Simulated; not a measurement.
# SmTe, PBE: a self-consistent calculation at fixed positions

Program: an electronic-structure code (development build), plane waves with its own PAW datasets. The cell is strained, with displaced atoms. It was generated, and needn't be a real material.

## Input

Lengths are in Å, energies in eV and positions fractional. Keys for the starting density, mixing and convergence are left out.

```yaml
crystal:
  lattice:
    - [0.025071, 3.163329, 3.230491]
    - [3.274074, 0.090129, 3.165433]
    - [3.400839, 3.225036, -0.036636]
  atoms:
    - { symbol: Sm, position: [0.982077, 0.987525, 0.034998] }
    - { symbol: Te, position: [0.493112, 0.501298, 0.498552] }
kpoints:
  mp_grid: { grid: [5, 5, 5], shift: [0.5, 0.5, 0.5] }
magnetization:
  spin_polarized: true
scf:
  occupations: { method: methfessel_paxton, width: 0.0964 }
hamiltonian:
  pseudopotentials: { kind: paw }
  xc: pbe
basis:
  ecutwfc: 420
```

## Result

- Free energy: -15227.6825 eV per cell, -7613.8412 eV per atom (its zero depends on the PAW datasets)
- Energy extrapolated to zero smearing: -15227.6833 eV per cell
- Valence electrons: 32
- k-points at the start of the run: 63
- Spin: collinear
- Total spin moment of the cell: about 6.0 μB

Electrons near each atom are the smooth valence density's integral over a sphere (radii in Å: Sm 1.40, Te 1.40). The spheres may overlap, only waves up to 11 Å⁻¹ are summed, and the values aren't ionic charges. The spin moments are the program's own, from other spheres that don't overlap.

| Atom | Electrons | Spin moment, μB |
|---|---|---|
| Sm 1 | 13.75 | 5.74 |
| Te 2 | 14.26 | -0.06 |

Long-wave Fourier components of the smooth valence density, as the integral over the cell of the density times exp(-iG·r), in electrons:

| h k l | d, Å | Re | Im |
|---|---|---|---|
| 0 0 1 | 3.810 | -0.97 | -2.43 |
| 1 1 1 | 3.757 | -0.70 | -0.81 |
| 1 0 0 | 3.717 | -0.76 | 0.70 |
| 0 1 0 | 3.619 | -0.72 | 0.90 |
| 0 1 1 | 3.321 | 19.8 | -1.34 |
| 1 1 0 | 3.215 | 19.1 | 2.12 |
| 1 0 1 | 3.146 | 18.9 | -0.46 |
| 1 0 -1 | 2.347 | 13.6 | 2.43 |
| 1 1 2 | 2.340 | 13.7 | -1.25 |
| 1 2 1 | 2.274 | 13.4 | 0.57 |
| 2 1 1 | 2.260 | 13.2 | 1.14 |
| 0 1 -1 | 2.238 | 12.8 | 1.72 |
| 1 -1 0 | 2.232 | 13.1 | 0.57 |
| 0 1 2 | 2.030 | -0.98 | -1.98 |

This state isn't known to be the ground state. An open f shell has many self-consistent states, and a run often ends in a higher one.
